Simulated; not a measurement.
# Ba2Sb4, LDA: a self-consistent calculation at fixed positions

Program: an electronic-structure code (development build), plane waves with its own PAW datasets. The cell is a known structure type with other elements put in, at an estimated volume, with no exact symmetry. It was generated, and needn't be a real material.

## Input

Lengths are in Å, energies in eV and positions fractional. Keys for the starting density, mixing and convergence are left out.

```yaml
crystal:
  lattice:
    - [5.19289616, -0.15478276, 0.00989986]
    - [-0.13026408, 4.43392926, 0.07335978]
    - [-1.8773629, 0.2120705, 9.51462402]
  atoms:
    - { symbol: Ba, position: [0.455751, 0.210931, 0.291193] }
    - { symbol: Ba, position: [0.551579, 0.789792, 0.714499] }
    - { symbol: Sb, position: [0.858021, 0.260625, 0.048646] }
    - { symbol: Sb, position: [0.156666, 0.757256, 0.9864] }
    - { symbol: Sb, position: [0.024894, 0.255427, 0.582997] }
    - { symbol: Sb, position: [0.94518, 0.763121, 0.405088] }
kpoints:
  mp_grid: { grid: [4, 4, 2], shift: [0.5, 0.5, 0.5] }
magnetization:
  spin_polarized: false
scf:
  occupations: { method: fermi_dirac }
  lower_state_search: "off"
hamiltonian:
  pseudopotentials: { kind: paw }
  xc: lda
basis:
  ecutwfc: 420
```

## Result

- Free energy: -36906.3417 eV per cell, -6151.0569 eV per atom (its zero depends on the PAW datasets)
- Energy extrapolated to zero smearing: -36906.3075 eV per cell
- Valence electrons: 80
- k-points at the start of the run: 16
- Spin: not polarised

Electrons near each atom are the smooth valence density's integral over a sphere (radii in Å: Ba 1.40, Sb 1.40). The spheres may overlap, only waves up to 11 Å⁻¹ are summed, and the values aren't ionic charges.

| Atom | Electrons |
|---|---|
| Ba 1 | 7.38 |
| Ba 2 | 7.34 |
| Sb 3 | 13.12 |
| Sb 4 | 13.11 |
| Sb 5 | 13.20 |
| Sb 6 | 13.19 |

Long-wave Fourier components of the smooth valence density, as the integral over the cell of the density times exp(-iG·r), in electrons:

| h k l | d, Å | Re | Im |
|---|---|---|---|
| 0 0 1 | 9.514 | -0.55 | -3.88 |
| 1 0 0 | 5.091 | 25.5 | 1.82 |
| 1 0 -1 | 4.893 | -6.17 | -0.74 |
| 0 0 2 | 4.757 | 20.7 | -3.59 |
| 0 1 0 | 4.426 | 3.19 | -0.07 |
| 1 0 1 | 4.171 | 0.31 | -4.48 |
| 0 1 1 | 4.065 | -3.68 | 0.73 |
| 0 1 -1 | 3.963 | 1.06 | 1.53 |
| 1 0 -2 | 3.862 | 25.7 | 1.25 |
| 1 -1 0 | 3.429 | -10.3 | 0.65 |
| 1 -1 -1 | 3.397 | -4.35 | -1.55 |
| 0 1 2 | 3.295 | -22.5 | 1.70 |
| 1 1 0 | 3.258 | 6.89 | -1.61 |
| 0 1 -2 | 3.188 | 18.8 | -1.30 |

This state isn't known to be the ground state.
